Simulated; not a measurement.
# YKS2, r2SCAN0: a self-consistent calculation at fixed positions

Program: an electronic-structure code (development build), plane waves with its own PAW datasets. The cell is strained, with displaced atoms. It was generated, and needn't be a real material.

## Input

Lengths are in Å, energies in eV and positions fractional. Keys for the starting density, mixing and convergence are left out.

```yaml
crystal:
  lattice:
    - [4.154189, 0.001869, -0.005839]
    - [-2.075476, 3.548671, -0.014836]
    - [-0.01167, -2.403587, 7.462823]
  atoms:
    - { symbol: "Y", position: [0.465136, 0.890703, 0.465829] }
    - { symbol: K, position: [0.062626, 0.148248, 0.046786] }
    - { symbol: S, position: [0.260197, 0.40556, 0.694145] }
    - { symbol: S, position: [0.830369, 0.485959, 0.300249] }
kpoints:
  mp_grid: { grid: [3, 3, 1], shift: [0, 0, 0] }
magnetization:
  spin_polarized: false
scf:
  occupations: { method: gaussian, width: 0.2976 }
hamiltonian:
  pseudopotentials: { kind: paw }
  xc: r2scan0
basis:
  ecutwfc: 500
```

## Result

The hybrid ran on the mesh above. Its free energy and density were then corrected to a 5×5×3 mesh, by adding the change that an r2SCAN run showed between the two meshes.

- Free energy: -7220.3645 eV per cell, -1805.0911 eV per atom (its zero depends on the PAW datasets)
- Valence electrons: 32
- k-points at the start of the run: 5
- Spin: not polarised

Electrons near each atom are the smooth valence density's integral over a sphere (radii in Å: Y 1.40, K 1.40, S 1.32). The spheres may overlap, only waves up to 11 Å⁻¹ are summed, and the values aren't ionic charges.

| Atom | Electrons |
|---|---|
| Y 1 | 8.79 |
| K 2 | 7.91 |
| S 3 | 5.30 |
| S 4 | 5.58 |

Long-wave Fourier components of the smooth valence density, as the integral over the cell of the density times exp(-iG·r), in electrons:

| h k l | d, Å | Re | Im |
|---|---|---|---|
| 0 0 1 | 7.451 | -5.13 | -4.18 |
| 0 0 2 | 3.725 | 4.95 | -0.84 |
| 1 -1 0 | 3.537 | -0.34 | 5.52 |
| 1 0 0 | 3.537 | 0.90 | -3.94 |
| 0 1 -1 | 3.511 | -0.22 | -6.06 |
| 1 0 -1 | 3.423 | 5.23 | 1.50 |
| 1 -1 1 | 3.415 | 6.00 | 3.51 |
| 0 1 0 | 3.373 | 1.89 | -2.87 |
| 1 -1 -1 | 3.013 | 11.6 | -2.66 |
| 0 1 -2 | 3.010 | 14.6 | 1.11 |
| 1 0 1 | 3.008 | 13.0 | -2.30 |
| 1 0 -2 | 2.808 | 1.83 | 1.17 |
| 1 -1 2 | 2.800 | 2.31 | -1.60 |
| 0 1 1 | 2.766 | 1.03 | -7.19 |

This state isn't known to be the ground state.
